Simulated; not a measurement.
# W, r2SCAN: a self-consistent calculation at fixed positions

Program: an electronic-structure code (development build), plane waves with its own PAW datasets. The system is an isolated atom, molecule or cluster in a periodic box.

## Input

Lengths are in Å, energies in eV and positions fractional. Keys for the starting density, mixing and convergence are left out.

```yaml
crystal:
  lattice:
    - [11.202036, 0.0, 0.0]
    - [0.0, 10.68932, 0.0]
    - [0.0, 0.0, 10.806576]
  atoms:
    - { symbol: W, position: [0.5, 0.5, 0.5], spin: 4.0 }
kpoints:
  mp_grid: { grid: [1, 1, 1], shift: [0.0, 0.0, 0.0] }
magnetization:
  spin_polarized: true
scf:
  occupations: { method: fermi_dirac, width: 0.027 }
hamiltonian:
  pseudopotentials: { kind: paw }
  xc: r2scan
basis:
  ecutwfc: 500
```

## Result

- Free energy: -10389.3329 eV per cell, -10389.3329 eV per atom (its zero depends on the PAW datasets)
- Energy extrapolated to zero smearing: -10389.3329 eV per cell
- Valence electrons: 14
- k-points at the start of the run: 1 (the crystal's symmetry wasn't imposed)
- Spin: collinear
- Total spin moment of the cell: about 6.0 μB

Electrons near each atom are the smooth valence density's integral over a sphere (radii in Å: W 1.40). The spheres may overlap, only waves up to 11 Å⁻¹ are summed, and the values aren't ionic charges. The spin moments are the program's own, from other spheres that don't overlap.

| Atom | Electrons | Spin moment, μB |
|---|---|---|
| W 1 | 12.09 | 6.00 |

Long-wave Fourier components of the smooth valence density, as its integral over the cell times exp(-iG·r), in electrons:

| h k l | d, Å | Re | Im |
|---|---|---|---|
| 1 0 0 | 11.202 | -13.3 | 0.00 |
| 0 0 1 | 10.807 | -13.2 | 0.00 |
| 0 1 0 | 10.689 | -13.2 | 0.00 |
| 1 0 1 | 7.777 | 12.5 | 0.00 |
| 1 0 -1 | 7.777 | 12.5 | 0.00 |
| 1 1 0 | 7.733 | 12.5 | 0.00 |
| 1 -1 0 | 7.733 | 12.5 | 0.00 |
| 0 1 1 | 7.600 | 12.5 | 0.00 |
| 0 1 -1 | 7.600 | 12.5 | 0.00 |
| 1 1 1 | 6.289 | -11.9 | 0.00 |
| 1 1 -1 | 6.289 | -11.9 | 0.00 |
| 1 -1 1 | 6.289 | -11.9 | 0.00 |
| 1 -1 -1 | 6.289 | -11.9 | 0.00 |
| 2 0 0 | 5.601 | 11.4 | 0.00 |

This state isn't known to be the ground state.
